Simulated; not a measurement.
# YOs2Si2, a composed functional: a self-consistent calculation at fixed positions

Program: an electronic-structure code (development build), plane waves with its own PAW datasets. The cell is a known structure type with other elements put in, at an estimated volume. It was generated, and needn't be a real material.

## Input

Lengths are in Å, energies in eV and positions fractional. Keys for the starting density, mixing and convergence are left out.

```yaml
crystal:
  lattice:
    - [0.0, 4.169546, 0.0]
    - [4.169546, 0.0, 0.0]
    - [2.084773, 2.084773, -4.871427]
  atoms:
    - { symbol: "Y", position: [0.0, 0.0, 0.0] }
    - { symbol: Os, position: [0.75, 0.25, 0.5] }
    - { symbol: Os, position: [0.25, 0.75, 0.5] }
    - { symbol: Si, position: [0.375, 0.375, 0.25] }
    - { symbol: Si, position: [0.625, 0.625, 0.75] }
kpoints:
  mp_grid: { grid: [3, 3, 3], shift: [0, 0, 0] }
magnetization:
  spin_polarized: false
scf:
  occupations: { method: cold, width: 0.0394 }
hamiltonian:
  pseudopotentials: { kind: paw }
  xc:
    exchange: pbe
    correlation: pbe
    exx: [{ coeff: 0.363, omega: 0.663 }, { coeff: 0.034 }]
basis:
  ecutwfc: 420
```

## Result

The hybrid ran on the mesh above. Its free energy and density were then corrected to a 5×5×4 mesh, by adding the change that a PBE run showed between the two meshes.

- Free energy: -27901.4800 eV per cell, -5580.2960 eV per atom (its zero depends on the PAW datasets)
- Valence electrons: 51
- k-points at the start of the run: 6
- Spin: not polarised

Electrons near each atom are the smooth valence density's integral over a sphere (radii in Å: Y 1.40, Os 1.40, Si 1.40). The spheres may overlap, only waves up to 11 Å⁻¹ are summed, and the values aren't ionic charges.

| Atom | Electrons |
|---|---|
| Y 1 | 8.81 |
| Os 2 | 15.11 |
| Os 3 | 15.11 |
| Si 4 | 4.04 |
| Si 5 | 4.04 |

Long-wave Fourier components of the smooth valence density, as its integral over the cell times exp(-iG·r), in electrons:

| h k l | d, Å | Re | Im |
|---|---|---|---|
| 0 0 1 | 4.871 | -17.7 | 0.00 |
| 0 1 0 | 3.833 | 4.06 | 0.00 |
| 0 1 1 | 3.833 | 4.06 | 0.00 |
| 1 0 0 | 3.833 | 4.06 | 0.00 |
| 1 0 1 | 3.833 | 4.06 | 0.00 |
| 1 1 1 | 2.948 | -10.8 | 0.00 |
| 1 -1 0 | 2.948 | -10.8 | 0.00 |
| 0 1 2 | 2.562 | 5.12 | 0.00 |
| 0 1 -1 | 2.562 | 5.12 | 0.00 |
| 1 0 2 | 2.562 | 5.12 | 0.00 |
| 1 0 -1 | 2.562 | 5.12 | 0.00 |
| 1 1 0 | 2.522 | 18.9 | 0.00 |
| 1 1 2 | 2.522 | 18.9 | 0.00 |
| 1 -1 1 | 2.522 | 18.9 | 0.00 |

This state isn't known to be the ground state.
